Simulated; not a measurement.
# CaGa2S4, BLYP with spin-orbit coupling: a self-consistent calculation at fixed positions

Program: an electronic-structure code (development build), plane waves with its own PAW datasets. The cell is a known structure type with other elements put in, at an estimated volume. It was generated, and needn't be a real material.

## Input

Lengths are in Å, energies in eV and positions fractional. Keys for the starting density, mixing and convergence are left out.

```yaml
crystal:
  lattice:
    - [0.0, 5.570751, 0.0]
    - [5.570751, 0.0, 0.0]
    - [2.785375, 2.785375, -5.175483]
  atoms:
    - { symbol: Ca, position: [0.0, 0.0, 0.0] }
    - { symbol: Ga, position: [0.5, 0.5, 0.0] }
    - { symbol: Ga, position: [0.75, 0.25, 0.5] }
    - { symbol: S, position: [0.4049, 0.4092, 0.7252] }
    - { symbol: S, position: [0.5908, 0.1301, 0.2748] }
    - { symbol: S, position: [0.8699, 0.8656, 0.7252] }
    - { symbol: S, position: [0.1344, 0.5951, 0.2748] }
kpoints:
  mp_grid: { grid: [4, 4, 4], shift: [0.0, 0.0, 0.5] }
magnetization:
  noncollinear: true
  spin_orbit: true
scf:
  occupations: { method: fermi_dirac }
hamiltonian:
  pseudopotentials: { kind: paw_fr }
  xc: blyp
basis:
  ecutwfc: 420
```

## Result

- Free energy: -13042.2269 eV per cell, -1863.1753 eV per atom (its zero depends on the PAW datasets)
- Energy extrapolated to zero smearing: -13042.2269 eV per cell
- Valence electrons: 60
- k-points at the start of the run: 12
- Spin: spinor wavefunctions, with every site's spin moment under 0.01 μB

Electrons near each atom are the smooth valence density's integral over a sphere (radii in Å: Ca 1.40, Ga 1.40, S 1.32). The spheres may overlap, only waves up to 11 Å⁻¹ are summed, and the values aren't ionic charges.

| Atom | Electrons |
|---|---|
| Ca 1 | 8.71 |
| Ga 2 | 12.28 |
| Ga 3 | 12.28 |
| S 4 | 5.43 |
| S 5 | 5.43 |
| S 6 | 5.43 |
| S 7 | 5.43 |

Long-wave Fourier components of the smooth valence density, as the integral over the cell of the density times exp(-iG·r), in electrons:

| h k l | d, Å | Re | Im |
|---|---|---|---|
| 0 0 1 | 5.176 | 4.91 | 0.00 |
| 1 0 0 | 4.905 | -4.76 | 10.7 |
| 0 1 0 | 4.905 | -4.76 | -10.7 |
| 0 1 1 | 4.905 | -4.76 | 10.7 |
| 1 0 1 | 4.905 | -4.76 | -10.7 |
| 1 -1 0 | 3.939 | 7.00 | 0.00 |
| 1 1 1 | 3.939 | 7.00 | 0.00 |
| 1 -1 1 | 3.135 | 24.3 | 11.4 |
| 1 -1 -1 | 3.135 | 24.3 | -11.4 |
| 1 1 0 | 3.135 | 24.3 | 11.4 |
| 1 1 2 | 3.135 | 24.3 | -11.4 |
| 0 1 2 | 2.933 | -2.22 | -8.84 |
| 0 1 -1 | 2.933 | -2.22 | 8.84 |
| 1 0 2 | 2.933 | -2.22 | 8.84 |

This state isn't known to be the ground state.
